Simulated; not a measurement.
# OsCaBa2O6, PBE +U with spin-orbit coupling: a self-consistent calculation at fixed positions

Program: an electronic-structure code (development build), plane waves with its own PAW datasets. The cell is a known structure type with other elements put in, at an estimated volume. It was generated, and needn't be a real material.

## Input

Lengths are in Å, energies in eV and positions fractional. Keys for the starting density, mixing and convergence are left out.

```yaml
crystal:
  lattice:
    - [0.0, 4.20236344, 4.20236344]
    - [4.20236344, 0.0, 4.20236344]
    - [4.20236344, 4.20236344, 0.0]
  atoms:
    - { symbol: Os, position: [0.0, 0.0, 0.0] }
    - { symbol: Ca, position: [0.5, 0.5, 0.5] }
    - { symbol: Ba, position: [0.25, 0.25, 0.25] }
    - { symbol: Ba, position: [0.75, 0.75, 0.75] }
    - { symbol: O, position: [0.771275918, 0.228724082, 0.228724082] }
    - { symbol: O, position: [0.228724082, 0.771275918, 0.771275918] }
    - { symbol: O, position: [0.228724082, 0.771275918, 0.228724082] }
    - { symbol: O, position: [0.771275918, 0.228724082, 0.771275918] }
    - { symbol: O, position: [0.228724082, 0.228724082, 0.771275918] }
    - { symbol: O, position: [0.771275918, 0.771275918, 0.228724082] }
kpoints:
  mp_grid: { grid: [4, 4, 4], shift: [0.0, 0.0, 0.0] }
magnetization:
  noncollinear: true
  spin_orbit: true
scf:
  occupations: { method: fermi_dirac }
hamiltonian:
  pseudopotentials: { kind: paw_fr }
  xc: pbe
  hubbard:
    projectors: all-electron-ortho-atomic
    sites: [{ species: Os, l: d, u_eff: 1.42 }]
basis:
  ecutwfc: 420
```

## Result

- Free energy: -28550.5882 eV per cell, -2855.0588 eV per atom (its zero depends on the PAW datasets)
- Energy extrapolated to zero smearing: -28550.4982 eV per cell
- Valence electrons: 82
- k-points at the start of the run: 8
- Spin: spinor wavefunctions, with every site's spin moment under 0.01 μB

Electrons near each atom are the smooth valence density's integral over a sphere (radii in Å: Os 1.40, Ca 1.40, Ba 1.40, O 0.95). The spheres may overlap, only waves up to 11 Å⁻¹ are summed, and the values aren't ionic charges.

| Atom | Electrons |
|---|---|
| Os 1 | 15.82 |
| Ca 2 | 8.79 |
| Ba 3 | 7.35 |
| Ba 4 | 7.35 |
| O 5 | 5.70 |
| O 6 | 5.70 |
| O 7 | 5.70 |
| O 8 | 5.70 |
| O 9 | 5.70 |
| O 10 | 5.70 |

Eigenvalues of the Hubbard occupation matrices (spin and orbital together):

- Os 1 5d: 0.46 0.46 0.46 0.46 0.46 0.46 0.74 0.74 0.74 0.74

Long-wave Fourier components of the smooth valence density, as its integral over the cell times exp(-iG·r), in electrons:

| h k l | d, Å | Re | Im |
|---|---|---|---|
| 0 0 1 | 4.853 | 9.02 | 0.00 |
| 0 1 0 | 4.853 | 9.02 | 0.00 |
| 1 0 0 | 4.853 | 9.02 | 0.00 |
| 1 1 1 | 4.853 | 9.02 | 0.00 |
| 0 1 1 | 4.202 | 18.5 | 0.00 |
| 1 0 1 | 4.202 | 18.5 | 0.00 |
| 1 1 0 | 4.202 | 18.5 | 0.00 |
| 0 1 -1 | 2.971 | 12.7 | 0.00 |
| 1 0 -1 | 2.971 | 12.7 | 0.00 |
| 1 1 2 | 2.971 | 12.7 | 0.00 |
| 1 2 1 | 2.971 | 12.7 | 0.00 |
| 1 -1 0 | 2.971 | 12.7 | 0.00 |
| 2 1 1 | 2.971 | 12.7 | 0.00 |
| 0 1 2 | 2.534 | 1.45 | 0.00 |

A later search on this cell and these settings reached a state 9.5 meV per atom lower, so the state above isn't the ground state.
